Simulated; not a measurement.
# Fe2I2Ge2, a composed functional +U: a self-consistent calculation at fixed positions

Program: an electronic-structure code (development build), plane waves with its own PAW datasets. The cell is disordered. It was generated, and needn't be a real material.

## Input

Lengths are in Å, energies in eV and positions fractional. Keys for the starting density, mixing and convergence are left out.

```yaml
crystal:
  lattice:
    - [5.427239, -1.156869, -0.470412]
    - [-0.807338, 5.993696, 0.871466]
    - [-0.105533, -0.656488, 4.598793]
  atoms:
    - { symbol: Fe, position: [0.707038, 0.407424, 0.321617] }
    - { symbol: Fe, position: [0.959092, 0.196321, 0.898178] }
    - { symbol: I, position: [0.066846, 0.702848, 0.91136] }
    - { symbol: I, position: [0.562015, 0.74629, 0.669827] }
    - { symbol: Ge, position: [0.037197, 0.966317, 0.401852] }
    - { symbol: Ge, position: [0.44377, 0.166822, 0.800947] }
kpoints:
  mp_grid: { grid: [4, 3, 4], shift: [0.0, 0.5, 0.5] }
magnetization:
  spin_polarized: false
scf:
  occupations: { method: gaussian, width: 0.0322 }
  lower_state_search: "off"
hamiltonian:
  pseudopotentials: { kind: paw }
  xc: { exchange: { rpbe: 0.19, slater: 0.81 }, correlation: lda }
  hubbard:
    projectors: all-electron-ortho-atomic
    sites: [{ species: Fe, l: d, u_eff: 6.79 }]
basis:
  ecutwfc: 420
```

## Result

- Free energy: -32133.9727 eV per cell, -5355.6621 eV per atom (its zero depends on the PAW datasets)
- Energy extrapolated to zero smearing: -32133.9721 eV per cell
- Valence electrons: 94
- k-points at the start of the run: 24
- Spin: not polarised

Electrons near each atom are the smooth valence density's integral over a sphere (radii in Å: Fe 1.40, I 1.40, Ge 1.40). The spheres may overlap, only waves up to 11 Å⁻¹ are summed, and the values aren't ionic charges.

| Atom | Electrons |
|---|---|
| Fe 1 | 14.98 |
| Fe 2 | 15.11 |
| I 3 | 15.16 |
| I 4 | 15.13 |
| Ge 5 | 12.71 |
| Ge 6 | 12.74 |

Eigenvalues of the Hubbard occupation matrices (for one spin):

- Fe 1 3d: 0.03 0.38 0.98 0.99 0.99
- Fe 2 3d: 0.05 0.43 0.96 0.98 0.99

Long-wave Fourier components of the smooth valence density, as its integral over the cell times exp(-iG·r), in electrons:

| h k l | d, Å | Re | Im |
|---|---|---|---|
| 0 1 0 | 5.735 | 6.50 | -1.48 |
| 1 0 0 | 5.212 | 10.0 | 9.76 |
| 1 -1 0 | 4.760 | 2.07 | -13.8 |
| 0 0 1 | 4.632 | 4.08 | 18.9 |
| 0 1 -1 | 3.643 | 3.48 | -16.2 |
| 1 0 -1 | 3.607 | 4.30 | 1.04 |
| 0 1 1 | 3.565 | -6.74 | 1.44 |
| 1 -1 -1 | 3.413 | 0.93 | 6.12 |
| 1 0 1 | 3.333 | 22.5 | -16.1 |
| 1 1 0 | 3.327 | 15.6 | -11.0 |
| 1 -1 1 | 3.233 | -28.2 | 0.37 |
| 1 -2 0 | 2.985 | 17.3 | 4.02 |
| 0 2 0 | 2.867 | -18.4 | -7.07 |
| 1 1 -1 | 2.788 | -1.83 | 28.1 |

This state isn't known to be the ground state.
